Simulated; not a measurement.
# Li3Au, PBE: a self-consistent calculation at fixed positions

Program: an electronic-structure code (development build), plane waves with its own PAW datasets. The cell matches entry 1510223 of the Crystallography Open Database, at 0.982 times its volume per atom.

## Input

Lengths are in Å, energies in eV and positions fractional. Keys for the starting density, mixing and convergence are left out.

```yaml
crystal:
  lattice:
    - [0.0, 3.131526, 3.131526]
    - [3.131526, 0.0, 3.131526]
    - [3.131526, 3.131526, 0.0]
  atoms:
    - { symbol: Li, position: [0.25, 0.25, 0.25] }
    - { symbol: Li, position: [0.75, 0.75, 0.75] }
    - { symbol: Li, position: [0.5, 0.5, 0.5] }
    - { symbol: Au, position: [0.0, 0.0, 0.0] }
kpoints:
  mp_grid: { grid: [5, 5, 5], shift: [0.0, 0.0, 0.0] }
magnetization:
  spin_polarized: false
scf:
  occupations: { method: fermi_dirac }
  lower_state_search: "off"
hamiltonian:
  pseudopotentials: { kind: paw }
  xc: pbe
basis:
  ecutwfc: 420
```

## Result

- Free energy: -13765.0697 eV per cell, -3441.2674 eV per atom (its zero depends on the PAW datasets)
- Energy extrapolated to zero smearing: -13765.0511 eV per cell
- Valence electrons: 28
- k-points at the start of the run: 10
- Spin: not polarised

Electrons near each atom are the smooth valence density's integral over a sphere (radii in Å: Li 1.40, Au 1.40). The spheres may overlap, only waves up to 11 Å⁻¹ are summed, and the values aren't ionic charges.

| Atom | Electrons |
|---|---|
| Li 1 | 2.85 |
| Li 2 | 2.85 |
| Li 3 | 2.64 |
| Au 4 | 17.84 |

Long-wave Fourier components of the smooth valence density, as its integral over the cell times exp(-iG·r), in electrons:

| h k l | d, Å | Re | Im |
|---|---|---|---|
| 0 0 1 | 3.616 | 11.5 | 0.00 |
| 0 1 0 | 3.616 | 11.5 | 0.00 |
| 1 0 0 | 3.616 | 11.5 | 0.00 |
| 1 1 1 | 3.616 | 11.5 | 0.00 |
| 0 1 1 | 3.131 | 10.2 | 0.00 |
| 1 0 1 | 3.131 | 10.2 | 0.00 |
| 1 1 0 | 3.131 | 10.2 | 0.00 |
| 0 1 -1 | 2.214 | 12.9 | 0.00 |
| 1 0 -1 | 2.214 | 12.9 | 0.00 |
| 1 1 2 | 2.214 | 12.9 | 0.00 |
| 1 2 1 | 2.214 | 12.9 | 0.00 |
| 1 -1 0 | 2.214 | 12.9 | 0.00 |
| 2 1 1 | 2.214 | 12.9 | 0.00 |
| 0 1 2 | 1.888 | 4.88 | 0.00 |

This state isn't known to be the ground state.
